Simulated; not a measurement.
# Cu4Si2Zr3, PBE: a self-consistent calculation at fixed positions

Program: an electronic-structure code (development build), plane waves with its own PAW datasets. The cell is strained, with displaced atoms. It was generated, and needn't be a real material.

## Input

Lengths are in Å, energies in eV and positions fractional. Keys for the starting density, mixing and convergence are left out.

```yaml
crystal:
  lattice:
    - [3.231691, 5.562192, -0.050449]
    - [-3.255308, 5.575827, -0.033114]
    - [-0.010827, -0.030134, 4.014515]
  atoms:
    - { symbol: Cu, position: [0.015924, 0.968897, 0.513241], spin: 1.0 }
    - { symbol: Cu, position: [0.194386, 0.762283, 0.96286], spin: 1.0 }
    - { symbol: Cu, position: [0.745641, 0.98625, 0.002639], spin: 1.0 }
    - { symbol: Cu, position: [0.027541, 0.282868, 0.000315], spin: 1.0 }
    - { symbol: Si, position: [0.300099, 0.345617, 0.994441] }
    - { symbol: Si, position: [0.661478, 0.657081, 0.990881] }
    - { symbol: Zr, position: [0.540207, 0.444806, 0.498753] }
    - { symbol: Zr, position: [0.429662, 0.995725, 0.477559] }
    - { symbol: Zr, position: [0.991524, 0.589661, 0.471303] }
kpoints:
  mp_grid: { grid: [3, 3, 5], shift: [0.5, 0.5, 0.0] }
magnetization:
  spin_polarized: true
scf:
  occupations: { method: fermi_dirac }
hamiltonian:
  pseudopotentials: { kind: paw }
  xc: pbe
basis:
  ecutwfc: 420
```

## Result

- Free energy: -40326.8109 eV per cell, -4480.7568 eV per atom (its zero depends on the PAW datasets)
- Energy extrapolated to zero smearing: -40326.7432 eV per cell
- Valence electrons: 120
- k-points at the start of the run: 23
- Spin: collinear, with every site's spin moment under 0.01 μB

Electrons near each atom are the smooth valence density's integral over a sphere (radii in Å: Cu 1.40, Si 1.40, Zr 1.40). The spheres may overlap, only waves up to 11 Å⁻¹ are summed, and the values aren't ionic charges.

| Atom | Electrons |
|---|---|
| Cu 1 | 18.76 |
| Cu 2 | 18.84 |
| Cu 3 | 18.67 |
| Cu 4 | 18.94 |
| Si 5 | 4.12 |
| Si 6 | 3.65 |
| Zr 7 | 9.99 |
| Zr 8 | 10.03 |
| Zr 9 | 10.17 |

Long-wave Fourier components of the smooth valence density, as its integral over the cell times exp(-iG·r), in electrons:

| h k l | d, Å | Re | Im |
|---|---|---|---|
| 0 1 0 | 5.616 | 21.6 | 7.38 |
| 1 0 0 | 5.595 | 29.4 | -5.20 |
| 1 1 0 | 5.569 | 15.5 | 8.42 |
| 0 0 1 | 4.014 | 12.8 | 2.40 |
| 1 0 -1 | 3.281 | 5.73 | -1.23 |
| 1 1 -1 | 3.280 | -4.09 | -3.93 |
| 0 1 -1 | 3.270 | 5.01 | -4.48 |
| 0 1 1 | 3.261 | -1.29 | -1.84 |
| 1 -1 0 | 3.243 | -2.02 | 9.95 |
| 1 0 1 | 3.243 | 12.3 | 2.91 |
| 1 1 1 | 3.233 | -5.34 | 8.88 |
| 1 2 0 | 3.228 | -9.64 | 31.1 |
| 2 1 0 | 3.216 | -4.49 | -17.7 |
| 0 2 0 | 2.808 | 11.3 | 14.5 |

This state isn't known to be the ground state.
